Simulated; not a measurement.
# Sn2P4Zn2, PBE: a self-consistent calculation at fixed positions

Program: an electronic-structure code (development build), plane waves with its own PAW datasets. The cell is a known structure type with other elements put in, at an estimated volume. It was generated, and needn't be a real material.

## Input

Lengths are in Å, energies in eV and positions fractional. Keys for the starting density, mixing and convergence are left out.

```yaml
crystal:
  lattice:
    - [0.0, 5.708354, 0.0]
    - [5.708354, 0.0, 0.0]
    - [2.854177, 2.854177, -5.708354]
  atoms:
    - { symbol: Sn, position: [0.5, 0.5, 0.0] }
    - { symbol: Sn, position: [0.25, 0.75, 0.5] }
    - { symbol: P, position: [0.375, 0.362, 0.75] }
    - { symbol: P, position: [0.638, 0.125, 0.25] }
    - { symbol: P, position: [0.875, 0.888, 0.75] }
    - { symbol: P, position: [0.112, 0.625, 0.25] }
    - { symbol: Zn, position: [0.0, 0.0, 0.0] }
    - { symbol: Zn, position: [0.75, 0.25, 0.5] }
kpoints:
  mp_grid: { grid: [4, 4, 3], shift: [0.5, 0.5, 0.5] }
magnetization:
  spin_polarized: false
scf:
  occupations: { method: cold, width: 0.1988 }
  lower_state_search: "off"
hamiltonian:
  pseudopotentials: { kind: paw }
  xc: pbe
basis:
  ecutwfc: 420
```

## Result

- Free energy: -21710.8453 eV per cell, -2713.8557 eV per atom (its zero depends on the PAW datasets)
- Energy extrapolated to zero smearing: -21710.8453 eV per cell
- Valence electrons: 72
- k-points at the start of the run: 16
- Spin: not polarised

Electrons near each atom are the smooth valence density's integral over a sphere (radii in Å: Sn 1.40, P 1.39, Zn 1.40). The spheres may overlap, only waves up to 11 Å⁻¹ are summed, and the values aren't ionic charges.

| Atom | Electrons |
|---|---|
| Sn 1 | 12.36 |
| Sn 2 | 12.36 |
| P 3 | 4.58 |
| P 4 | 4.58 |
| P 5 | 4.58 |
| P 6 | 4.58 |
| Zn 7 | 11.36 |
| Zn 8 | 11.36 |

Long-wave Fourier components of the smooth valence density, as its integral over the cell times exp(-iG·r), in electrons:

| h k l | d, Å | Re | Im |
|---|---|---|---|
| 0 1 0 | 5.106 | -0.37 | 0.37 |
| 0 1 1 | 5.106 | -0.37 | -0.37 |
| 1 0 0 | 5.106 | -0.37 | -0.37 |
| 1 0 1 | 5.106 | -0.37 | 0.37 |
| 1 1 0 | 3.296 | 35.2 | 8.72 |
| 1 1 2 | 3.296 | 35.2 | -8.72 |
| 1 -1 1 | 3.296 | 35.2 | 8.72 |
| 1 -1 -1 | 3.296 | 35.2 | -8.72 |
| 0 0 2 | 2.854 | 25.6 | 0.00 |
| 0 2 1 | 2.854 | 25.6 | 0.00 |
| 2 0 1 | 2.854 | 25.6 | 0.00 |
| 1 2 1 | 2.491 | 0.39 | 0.71 |
| 1 2 2 | 2.491 | 0.39 | -0.71 |
| 1 -2 0 | 2.491 | 0.71 | -0.39 |

This state isn't known to be the ground state.
